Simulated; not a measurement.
# Sc2Cl2O2, a composed functional: a self-consistent calculation at fixed positions

Program: an electronic-structure code (development build), plane waves with its own PAW datasets. The cell is a known structure type with other elements put in, then strained and with its atoms displaced. It was generated, and needn't be a real material.

## Input

Lengths are in Å, energies in eV and positions fractional. Keys for the starting density, mixing and convergence are left out.

```yaml
crystal:
  lattice:
    - [3.523231, 0.000294, 0.0667]
    - [0.000294, 3.793213, 0.055287]
    - [0.128041, 0.106131, 7.036921]
  atoms:
    - { symbol: Sc, position: [0.017858, 0.490141, 0.186886] }
    - { symbol: Sc, position: [0.515449, 0.975226, 0.81485] }
    - { symbol: Cl, position: [0.02356, 0.477602, 0.613255] }
    - { symbol: Cl, position: [0.49079, 0.981376, 0.382945] }
    - { symbol: O, position: [0.049, 0.998924, 0.00911] }
    - { symbol: O, position: [0.509087, 0.495872, 0.005768] }
kpoints:
  mp_grid: { grid: [5, 5, 3], shift: [0.5, 0.0, 0.5] }
magnetization:
  spin_polarized: false
scf:
  occupations: { method: fermi_dirac }
  lower_state_search: "off"
hamiltonian:
  pseudopotentials: { kind: paw }
  xc: { exchange: r2scan, correlation: pbe }
basis:
  ecutwfc: 500
```

## Result

- Free energy: -7597.5913 eV per cell, -1266.2652 eV per atom (its zero depends on the PAW datasets)
- Energy extrapolated to zero smearing: -7597.5913 eV per cell
- Valence electrons: 48
- k-points at the start of the run: 38
- Spin: not polarised

Electrons near each atom are the smooth valence density's integral over a sphere (radii in Å: Sc 1.40, Cl 1.28, O 0.95). The spheres may overlap, only waves up to 11 Å⁻¹ are summed, and the values aren't ionic charges.

| Atom | Electrons |
|---|---|
| Sc 1 | 9.40 |
| Sc 2 | 9.33 |
| Cl 3 | 6.29 |
| Cl 4 | 6.30 |
| O 5 | 5.69 |
| O 6 | 5.70 |

Long-wave Fourier components of the smooth valence density, as its integral over the cell times exp(-iG·r), in electrons:

| h k l | d, Å | Re | Im |
|---|---|---|---|
| 0 0 1 | 7.031 | 9.85 | -0.71 |
| 0 1 0 | 3.792 | -0.06 | 0.47 |
| 1 0 0 | 3.521 | -0.28 | -2.20 |
| 0 0 2 | 3.515 | 1.48 | -0.81 |
| 0 1 1 | 3.380 | -0.56 | 7.09 |
| 0 1 -1 | 3.297 | 0.71 | -6.52 |
| 1 0 1 | 3.196 | -1.43 | -7.52 |
| 1 0 -1 | 3.103 | 0.78 | 6.19 |
| 0 1 2 | 2.617 | -1.61 | 12.9 |
| 1 -1 0 | 2.581 | -8.07 | 1.65 |
| 1 1 0 | 2.579 | -8.35 | -1.85 |
| 0 1 -2 | 2.541 | 1.53 | -13.2 |
| 1 0 2 | 2.535 | -1.32 | -14.1 |
| 1 1 1 | 2.460 | 7.39 | -1.32 |

This state isn't known to be the ground state.
